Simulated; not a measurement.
# Pd2Cl2O4H4, PBE with spin-orbit coupling: a self-consistent calculation at fixed positions

Program: an electronic-structure code (development build), plane waves with its own PAW datasets. The cell is a known structure type with other elements put in, at an estimated volume. It was generated, and needn't be a real material.

## Input

Lengths are in Å, energies in eV and positions fractional. Keys for the starting density, mixing and convergence are left out.

```yaml
crystal:
  lattice:
    - [5.943589, 0.0, 0.0]
    - [0.0, 3.498427, 0.0]
    - [-1.964909, 0.0, 6.037318]
  atoms:
    - { symbol: Pd, position: [0.28985, 0.25, 0.1169] }
    - { symbol: Pd, position: [0.71015, 0.75, 0.8831] }
    - { symbol: Cl, position: [0.2365, 0.75, 0.4321] }
    - { symbol: Cl, position: [0.7635, 0.25, 0.5679] }
    - { symbol: O, position: [0.1015, 0.75, 0.9096] }
    - { symbol: O, position: [0.8985, 0.25, 0.0904] }
    - { symbol: H, position: [0.1228, 0.75, 0.769] }
    - { symbol: H, position: [0.8772, 0.25, 0.231] }
    - { symbol: O, position: [0.5529, 0.75, 0.1632] }
    - { symbol: O, position: [0.4471, 0.25, 0.8368] }
    - { symbol: H, position: [0.6681, 0.75, 0.3032] }
    - { symbol: H, position: [0.3319, 0.25, 0.6968] }
kpoints:
  mp_grid: { grid: [3, 5, 3], shift: [0.0, 0.5, 0.0] }
magnetization:
  noncollinear: true
  spin_orbit: true
scf:
  occupations: { method: fermi_dirac, width: 0.0291 }
hamiltonian:
  pseudopotentials: { kind: paw_fr }
  xc: pbe
basis:
  ecutwfc: 420
```

## Result

- Free energy: -18435.6102 eV per cell, -1536.3009 eV per atom (its zero depends on the PAW datasets)
- Energy extrapolated to zero smearing: -18435.5896 eV per cell
- Valence electrons: 78
- k-points at the start of the run: 15
- Spin: spinor wavefunctions, with every site's spin moment under 0.01 μB

Electrons near each atom are the smooth valence density's integral over a sphere (radii in Å: Pd 1.40, Cl 1.28, O 0.95, H 0.66). The spheres may overlap, only waves up to 11 Å⁻¹ are summed, and the values aren't ionic charges.

| Atom | Electrons |
|---|---|
| Pd 1 | 16.90 |
| Pd 2 | 16.90 |
| Cl 3 | 6.17 |
| Cl 4 | 6.17 |
| O 5 | 5.74 |
| O 6 | 5.74 |
| H 7 | 1.13 |
| H 8 | 1.13 |
| O 9 | 5.74 |
| O 10 | 5.74 |
| H 11 | 1.13 |
| H 12 | 1.13 |

Long-wave Fourier components of the smooth valence density, as its integral over the cell times exp(-iG·r), in electrons:

| h k l | d, Å | Re | Im |
|---|---|---|---|
| 0 0 1 | 6.037 | 27.6 | 0.00 |
| 1 0 0 | 5.652 | -7.96 | 0.00 |
| 1 0 -1 | 4.963 | 11.3 | 0.00 |
| 1 0 1 | 3.607 | -16.2 | 0.00 |
| 1 0 -2 | 3.090 | 16.5 | 0.00 |
| 0 1 1 | 3.027 | -9.80 | 0.00 |
| 0 1 -1 | 3.027 | 9.80 | 0.00 |
| 0 0 2 | 3.019 | 4.91 | 0.00 |
| 1 1 0 | 2.975 | -13.1 | 0.00 |
| 1 -1 0 | 2.975 | 13.1 | 0.00 |
| 2 0 -1 | 2.931 | -9.65 | 0.00 |
| 1 1 -1 | 2.859 | -10.8 | 0.00 |
| 1 -1 -1 | 2.859 | 10.8 | 0.00 |
| 2 0 0 | 2.826 | -16.7 | 0.00 |

A later search on this cell and these settings reached a state 6.0 meV per atom lower, so the state above isn't the ground state.
